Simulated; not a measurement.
# Br2SnRb4, r2SCAN: a self-consistent calculation at fixed positions

Program: an electronic-structure code (development build), plane waves with its own PAW datasets. The cell is disordered. It was generated, and needn't be a real material.

## Input

Lengths are in Å, energies in eV and positions fractional. Keys for the starting density, mixing and convergence are left out.

```yaml
crystal:
  lattice:
    - [7.001617, -0.89064, -1.095562]
    - [0.283753, 6.657836, -0.348068]
    - [0.307625, -0.172575, 6.360746]
  atoms:
    - { symbol: Br, position: [0.786179, 0.553417, 0.885949] }
    - { symbol: Br, position: [0.337723, 0.340474, 0.361425] }
    - { symbol: Sn, position: [0.087002, 0.906159, 0.87134] }
    - { symbol: Rb, position: [0.222051, 0.421417, 0.854192] }
    - { symbol: Rb, position: [0.629903, 0.067528, 0.859374] }
    - { symbol: Rb, position: [0.93085, 0.077941, 0.392301] }
    - { symbol: Rb, position: [0.396619, 0.830115, 0.31588] }
kpoints:
  mp_grid: { grid: [3, 3, 3], shift: [0.0, 0.0, 0.5] }
magnetization:
  spin_polarized: false
scf:
  occupations: { method: fermi_dirac }
  lower_state_search: "off"
hamiltonian:
  pseudopotentials: { kind: paw }
  xc: r2scan
basis:
  ecutwfc: 500
```

## Result

- Free energy: -24741.9213 eV per cell, -3534.5602 eV per atom (its zero depends on the PAW datasets)
- Energy extrapolated to zero smearing: -24741.8908 eV per cell
- Valence electrons: 64
- k-points at the start of the run: 14
- Spin: not polarised

Electrons near each atom are the smooth valence density's integral over a sphere (radii in Å: Br 1.40, Sn 1.40, Rb 1.40). The spheres may overlap, only waves up to 11 Å⁻¹ are summed, and the values aren't ionic charges.

| Atom | Electrons |
|---|---|
| Br 1 | 6.07 |
| Br 2 | 6.12 |
| Sn 3 | 12.21 |
| Rb 4 | 7.49 |
| Rb 5 | 7.47 |
| Rb 6 | 7.48 |
| Rb 7 | 7.47 |

Long-wave Fourier components of the smooth valence density, as its integral over the cell times exp(-iG·r), in electrons:

| h k l | d, Å | Re | Im |
|---|---|---|---|
| 1 0 0 | 7.080 | 6.14 | -9.33 |
| 0 1 0 | 6.630 | 11.7 | 0.40 |
| 0 0 1 | 6.314 | 9.62 | 8.52 |
| 1 -1 0 | 5.054 | 4.75 | 0.91 |
| 1 0 -1 | 4.990 | 7.77 | -7.09 |
| 0 1 -1 | 4.781 | 0.67 | 5.41 |
| 1 1 0 | 4.650 | 7.79 | 4.79 |
| 1 0 1 | 4.477 | 1.86 | 8.91 |
| 0 1 1 | 4.389 | -1.81 | 4.27 |
| 1 1 -1 | 4.004 | 6.22 | 4.27 |
| 1 -1 -1 | 3.970 | -10.7 | -9.16 |
| 1 -1 1 | 3.922 | 5.92 | -9.17 |
| 2 0 0 | 3.540 | -1.29 | -1.16 |
| 1 1 1 | 3.529 | -8.01 | 2.49 |

This state isn't known to be the ground state.
